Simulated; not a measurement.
# CoO3Bi, PBE +U: a self-consistent calculation at fixed positions

Program: an electronic-structure code (development build), plane waves with its own PAW datasets. The cell is a known structure type with other elements put in, at an estimated volume. It was generated, and needn't be a real material.

## Input

Lengths are in Å, energies in eV and positions fractional. Keys for the starting density, mixing and convergence are left out.

```yaml
crystal:
  lattice:
    - [3.88422473, 0.0, 0.0]
    - [0.0, 3.88422473, 0.0]
    - [0.0, 0.0, 3.88422473]
  atoms:
    - { symbol: Co, position: [0.0, 0.0, 0.0], spin: 4.0 }
    - { symbol: O, position: [0.5, 0.0, 0.0] }
    - { symbol: O, position: [0.0, 0.5, 0.0] }
    - { symbol: O, position: [0.0, 0.0, 0.5] }
    - { symbol: Bi, position: [0.5, 0.5, 0.5] }
kpoints:
  mp_grid: { grid: [5, 5, 5], shift: [0.0, 0.0, 0.0] }
magnetization:
  spin_polarized: true
scf:
  occupations: { method: fermi_dirac }
hamiltonian:
  pseudopotentials: { kind: paw }
  xc: pbe
  hubbard:
    projectors: all-electron-ortho-atomic
    sites: [{ species: Co, l: d, u_eff: 1.83 }]
basis:
  ecutwfc: 420
```

## Result

- Free energy: -19220.8713 eV per cell, -3844.1743 eV per atom (its zero depends on the PAW datasets)
- Energy extrapolated to zero smearing: -19220.8554 eV per cell
- Valence electrons: 50
- k-points at the start of the run: 63 (the crystal's symmetry wasn't imposed)
- Spin: collinear
- Total spin moment of the cell: about 2.0 μB

Electrons near each atom are the smooth valence density's integral over a sphere (radii in Å: Co 1.39, O 0.95, Bi 1.40). The spheres may overlap, only waves up to 11 Å⁻¹ are summed, and the values aren't ionic charges. The spin moments are the program's own, from other spheres that don't overlap.

| Atom | Electrons | Spin moment, μB |
|---|---|---|
| Co 1 | 17.52 | 1.82 |
| O 2 | 5.63 | 0.01 |
| O 3 | 5.63 | 0.01 |
| O 4 | 5.63 | 0.01 |
| Bi 5 | 12.36 | 0.00 |

Eigenvalues of the Hubbard occupation matrices (spin up; spin down):

- Co 1 3d: 0.79 0.79 0.99 0.99 1.00; 0.16 0.26 0.26 0.98 0.98

Long-wave Fourier components of the smooth valence density, as the integral over the cell of the density times exp(-iG·r), in electrons:

| h k l | d, Å | Re | Im |
|---|---|---|---|
| 0 0 1 | 3.884 | 9.17 | 0.00 |
| 0 1 0 | 3.884 | 9.17 | 0.00 |
| 1 0 0 | 3.884 | 9.17 | 0.00 |
| 0 1 1 | 2.747 | 14.7 | 0.00 |
| 0 1 -1 | 2.747 | 14.7 | 0.00 |
| 1 0 1 | 2.747 | 14.7 | 0.00 |
| 1 0 -1 | 2.747 | 14.7 | 0.00 |
| 1 1 0 | 2.747 | 14.7 | 0.00 |
| 1 -1 0 | 2.747 | 14.7 | 0.00 |
| 1 1 1 | 2.243 | -5.36 | 0.00 |
| 1 1 -1 | 2.243 | -5.39 | 0.00 |
| 1 -1 1 | 2.243 | -5.39 | 0.00 |
| 1 -1 -1 | 2.243 | -5.39 | 0.00 |
| 0 0 2 | 1.942 | 22.1 | 0.00 |

This state isn't known to be the ground state.
